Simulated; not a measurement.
# Tb2Mn2P2F2, r2SCAN +U: a self-consistent calculation at fixed positions

Program: an electronic-structure code (development build), plane waves with its own PAW datasets. The cell is a known structure type with other elements put in, at an estimated volume. It was generated, and needn't be a real material.

## Input

Lengths are in Å, energies in eV and positions fractional. Keys for the starting density, mixing and convergence are left out.

```yaml
crystal:
  lattice:
    - [3.90427855, 0.0, 0.0]
    - [0.0, 3.90427855, 0.0]
    - [0.0, 0.0, 8.6730857]
  atoms:
    - { symbol: Tb, position: [0.5, 0.0, 0.16119] }
    - { symbol: Tb, position: [0.0, 0.5, 0.83881] }
    - { symbol: Mn, position: [0.0, 0.0, 0.5] }
    - { symbol: Mn, position: [0.5, 0.5, 0.5] }
    - { symbol: P, position: [0.0, 0.5, 0.3411] }
    - { symbol: P, position: [0.5, 0.0, 0.6589] }
    - { symbol: F, position: [0.0, 0.0, 0.0] }
    - { symbol: F, position: [0.5, 0.5, 0.0] }
kpoints:
  mp_grid: { grid: [5, 5, 2], shift: [0.0, 0.0, 0.0] }
magnetization:
  spin_polarized: true
scf:
  occupations: { method: fermi_dirac }
hamiltonian:
  pseudopotentials: { kind: paw }
  xc: r2scan
  hubbard:
    projectors: all-electron-ortho-atomic
    sites:
      - { species: Mn, l: d, u_eff: 5.0 }
      - { species: Tb, l: f, u_eff: 4.54 }
basis:
  ecutwfc: 500
```

## Result

- Free energy: -30865.7764 eV per cell, -3858.2221 eV per atom (its zero depends on the PAW datasets)
- Energy extrapolated to zero smearing: -30865.7507 eV per cell
- Valence electrons: 92
- k-points at the start of the run: 26 (the crystal's symmetry wasn't imposed)
- Spin: collinear
- Total spin moment of the cell: about 3.9 μB

Electrons near each atom are the smooth valence density's integral over a sphere (radii in Å: Tb 1.40, Mn 1.40, P 1.39, F 0.96). The spheres may overlap, only waves up to 11 Å⁻¹ are summed, and the values aren't ionic charges. The spin moments are the program's own, from other spheres that don't overlap.

| Atom | Electrons | Spin moment, μB |
|---|---|---|
| Tb 1 | 16.61 | 6.06 |
| Tb 2 | 16.61 | 6.06 |
| Mn 3 | 14.51 | -4.09 |
| Mn 4 | 14.51 | -4.09 |
| P 5 | 4.91 | -0.02 |
| P 6 | 4.91 | -0.02 |
| F 7 | 6.78 | 0.00 |
| F 8 | 6.78 | 0.00 |

Long-wave Fourier components of the smooth valence density, as its integral over the cell times exp(-iG·r), in electrons:

| h k l | d, Å | Re | Im |
|---|---|---|---|
| 0 0 1 | 8.673 | -1.20 | 0.00 |
| 0 0 2 | 4.337 | 21.5 | 0.00 |
| 0 1 1 | 3.560 | 0.00 | -17.6 |
| 0 1 -1 | 3.560 | 0.00 | 17.6 |
| 1 0 1 | 3.560 | 0.00 | 17.6 |
| 1 0 -1 | 3.560 | 0.00 | -17.6 |
| 0 1 2 | 2.902 | 0.00 | -23.1 |
| 0 1 -2 | 2.902 | 0.00 | 23.1 |
| 1 0 2 | 2.902 | 0.00 | 23.1 |
| 1 0 -2 | 2.902 | 0.00 | -23.1 |
| 0 0 3 | 2.891 | -28.2 | 0.00 |
| 1 1 0 | 2.761 | 5.50 | 0.00 |
| 1 -1 0 | 2.761 | 5.53 | 0.00 |
| 1 1 1 | 2.631 | -18.3 | 0.00 |

This state isn't known to be the ground state. An open f shell has many self-consistent states, and a run often ends in a higher one.
